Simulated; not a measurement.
# ScS, PBE: a self-consistent calculation at fixed positions

Program: an electronic-structure code (development build), plane waves with its own PAW datasets. The cell is a known structure type with other elements put in, at an estimated volume. It was generated, and needn't be a real material.

## Input

Lengths are in Å, energies in eV and positions fractional. Keys for the starting density, mixing and convergence are left out.

```yaml
crystal:
  lattice:
    - [0.0, 2.615121, 2.615121]
    - [2.615121, 0.0, 2.615121]
    - [2.615121, 2.615121, 0.0]
  atoms:
    - { symbol: Sc, position: [0.5, 0.5, 0.5] }
    - { symbol: S, position: [0.0, 0.0, 0.0] }
kpoints:
  mp_grid: { grid: [6, 6, 6], shift: [0.0, 0.0, 0.0] }
magnetization:
  spin_polarized: false
scf:
  occupations: { method: fermi_dirac }
  lower_state_search: "off"
hamiltonian:
  pseudopotentials: { kind: paw }
  xc: pbe
basis:
  ecutwfc: 420
```

## Result

- Free energy: -3041.6751 eV per cell, -1520.8376 eV per atom (its zero depends on the PAW datasets)
- Energy extrapolated to zero smearing: -3041.6600 eV per cell
- Valence electrons: 17
- k-points at the start of the run: 16
- Spin: not polarised

Electrons near each atom are the smooth valence density's integral over a sphere (radii in Å: Sc 1.40, S 1.32). The spheres may overlap, only waves up to 11 Å⁻¹ are summed, and the values aren't ionic charges.

| Atom | Electrons |
|---|---|
| Sc 1 | 9.66 |
| S 2 | 5.54 |

Long-wave Fourier components of the smooth valence density, as its integral over the cell times exp(-iG·r), in electrons:

| h k l | d, Å | Re | Im |
|---|---|---|---|
| 0 0 1 | 3.020 | -3.68 | 0.00 |
| 0 1 0 | 3.020 | -3.68 | 0.00 |
| 1 0 0 | 3.020 | -3.68 | 0.00 |
| 1 1 1 | 3.020 | -3.68 | 0.00 |
| 0 1 1 | 2.615 | 7.59 | 0.00 |
| 1 0 1 | 2.615 | 7.59 | 0.00 |
| 1 1 0 | 2.615 | 7.59 | 0.00 |
| 0 1 -1 | 1.849 | 4.16 | 0.00 |
| 1 0 -1 | 1.849 | 4.16 | 0.00 |
| 1 1 2 | 1.849 | 4.16 | 0.00 |
| 1 2 1 | 1.849 | 4.16 | 0.00 |
| 1 -1 0 | 1.849 | 4.16 | 0.00 |
| 2 1 1 | 1.849 | 4.16 | 0.00 |
| 0 1 2 | 1.577 | -2.66 | 0.00 |

This state isn't known to be the ground state.
